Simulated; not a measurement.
# ZnAl2Se4Mn, PBE with spin-orbit coupling: a self-consistent calculation at fixed positions

Program: an electronic-structure code (development build), plane waves with its own PAW datasets. The cell is a crystal's, with a point defect. It was generated, and needn't be a real material.

## Input

Lengths are in Å, energies in eV and positions fractional. Keys for the starting density, mixing and convergence are left out.

```yaml
crystal:
  lattice:
    - [-0.046508, 5.735545, 0.043993]
    - [5.701801, -0.046508, 0.1189]
    - [2.709891, 2.800949, -5.666517]
  atoms:
    - { symbol: Zn, position: [0.010208, 0.007579, 0.996922] }
    - { symbol: Al, position: [0.747973, 0.255938, 0.494761] }
    - { symbol: Se, position: [0.365246, 0.393303, 0.739229] }
    - { symbol: Se, position: [0.611628, 0.134471, 0.253853] }
    - { symbol: Se, position: [0.89158, 0.87828, 0.730755] }
    - { symbol: Se, position: [0.130198, 0.607645, 0.261876] }
    - { symbol: Al, position: [0.49865, 0.508091, 0.994297] }
    - { symbol: Mn, position: [0.319409, 0.908179, 0.679935] }
kpoints:
  mp_grid: { grid: [4, 4, 3], shift: [0.0, 0.5, 0.5] }
magnetization:
  noncollinear: true
  spin_orbit: true
scf:
  occupations: { method: fermi_dirac, width: 0.063 }
hamiltonian:
  pseudopotentials: { kind: paw_fr }
  xc: pbe
basis:
  ecutwfc: 420
```

## Result

- Free energy: -30171.4868 eV per cell, -3771.4358 eV per atom (its zero depends on the PAW datasets)
- Energy extrapolated to zero smearing: -30171.4344 eV per cell
- Valence electrons: 97
- k-points at the start of the run: 24
- Spin: spinor wavefunctions, with every site's spin moment under 0.01 μB

Electrons near each atom are the smooth valence density's integral over a sphere (radii in Å: Zn 1.40, Al 1.40, Se 1.40, Mn 1.40). The spheres may overlap, only waves up to 11 Å⁻¹ are summed, and the values aren't ionic charges.

| Atom | Electrons |
|---|---|
| Zn 1 | 11.28 |
| Al 2 | 2.17 |
| Se 3 | 15.06 |
| Se 4 | 15.14 |
| Se 5 | 15.14 |
| Se 6 | 15.04 |
| Al 7 | 2.09 |
| Mn 8 | 14.44 |

Long-wave Fourier components of the smooth valence density, as its integral over the cell times exp(-iG·r), in electrons:

| h k l | d, Å | Re | Im |
|---|---|---|---|
| 0 0 1 | 5.744 | 0.81 | 12.3 |
| 0 1 0 | 5.191 | 17.2 | 4.45 |
| 1 0 0 | 5.163 | 3.62 | -13.8 |
| 1 0 1 | 5.099 | 21.2 | 0.71 |
| 0 1 1 | 5.022 | -4.83 | 7.90 |
| 1 -1 0 | 4.076 | -0.76 | -5.42 |
| 1 1 1 | 4.008 | 19.6 | 5.55 |
| 1 -1 1 | 3.353 | 17.5 | 40.1 |
| 1 1 0 | 3.351 | 12.6 | 34.5 |
| 1 -1 -1 | 3.295 | 8.84 | -35.0 |
| 0 1 -1 | 3.241 | 11.9 | -12.2 |
| 1 1 2 | 3.227 | 1.76 | -40.2 |
| 1 0 -1 | 3.208 | -0.19 | 5.09 |
| 1 0 2 | 3.162 | 4.80 | 11.9 |

A later search on this cell and these settings reached a state 169 meV per atom lower, so the state above isn't the ground state.
